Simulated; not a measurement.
# K4O6Te2, PBE: a self-consistent calculation at fixed positions

Program: an electronic-structure code (development build), plane waves with its own PAW datasets. The cell is strained, with displaced atoms. It was generated, and needn't be a real material.

## Input

Lengths are in Å, energies in eV and positions fractional. Keys for the starting density, mixing and convergence are left out.

```yaml
crystal:
  lattice:
    - [3.112909, 5.407628, 0.016264]
    - [-3.047941, 5.370119, -0.099388]
    - [0.130204, -0.05403, 7.01306]
  atoms:
    - { symbol: K, position: [0.002261, 0.01715, 0.99109] }
    - { symbol: O, position: [0.271736, 0.125591, 0.263022] }
    - { symbol: O, position: [0.671788, 0.237657, 0.244045] }
    - { symbol: O, position: [0.106978, 0.626387, 0.262965] }
    - { symbol: O, position: [0.723531, 0.888818, 0.725265] }
    - { symbol: O, position: [0.402926, 0.729198, 0.718733] }
    - { symbol: O, position: [0.874534, 0.40132, 0.728668] }
    - { symbol: K, position: [0.348727, 0.304584, 0.621919] }
    - { symbol: K, position: [0.672494, 0.665751, 0.378142] }
    - { symbol: Te, position: [0.340201, 0.350851, 0.134256] }
    - { symbol: Te, position: [0.682488, 0.653509, 0.863272] }
    - { symbol: K, position: [0.014879, 0.985943, 0.505311] }
kpoints:
  mp_grid: { grid: [4, 4, 3], shift: [0.0, 0.0, 0.5] }
magnetization:
  spin_polarized: false
scf:
  occupations: { method: fermi_dirac }
  lower_state_search: "off"
hamiltonian:
  pseudopotentials: { kind: paw }
  xc: pbe
basis:
  ecutwfc: 420
```

## Result

- Free energy: -23516.9673 eV per cell, -1959.7473 eV per atom (its zero depends on the PAW datasets)
- Energy extrapolated to zero smearing: -23516.9673 eV per cell
- Valence electrons: 104
- k-points at the start of the run: 26
- Spin: not polarised

Electrons near each atom are the smooth valence density's integral over a sphere (radii in Å: K 1.40, O 0.95, Te 1.40). The spheres may overlap, only waves up to 11 Å⁻¹ are summed, and the values aren't ionic charges.

| Atom | Electrons |
|---|---|
| K 1 | 7.89 |
| O 2 | 5.66 |
| O 3 | 5.61 |
| O 4 | 5.75 |
| O 5 | 5.69 |
| O 6 | 5.70 |
| O 7 | 5.93 |
| K 8 | 7.86 |
| K 9 | 7.86 |
| Te 10 | 14.85 |
| Te 11 | 15.48 |
| K 12 | 7.90 |

Long-wave Fourier components of the smooth valence density, as the integral over the cell of the density times exp(-iG·r), in electrons:

| h k l | d, Å | Re | Im |
|---|---|---|---|
| 0 0 1 | 7.009 | 3.61 | 0.67 |
| 1 1 0 | 5.388 | -6.59 | -0.98 |
| 1 0 0 | 5.375 | -6.06 | 2.85 |
| 0 1 0 | 5.317 | -7.14 | -0.12 |
| 0 1 -1 | 4.321 | 12.1 | -2.36 |
| 1 0 1 | 4.317 | -19.9 | -0.52 |
| 1 1 -1 | 4.305 | -19.9 | 2.99 |
| 1 1 1 | 4.239 | 17.7 | -1.02 |
| 1 0 -1 | 4.215 | 15.1 | 2.01 |
| 0 1 1 | 4.157 | -21.7 | -2.14 |
| 0 0 2 | 3.504 | -19.6 | -3.31 |
| 2 1 0 | 3.120 | 31.8 | -1.15 |
| 1 2 0 | 3.086 | 30.6 | -0.19 |
| 1 -1 0 | 3.079 | 28.8 | -1.93 |

This state isn't known to be the ground state.
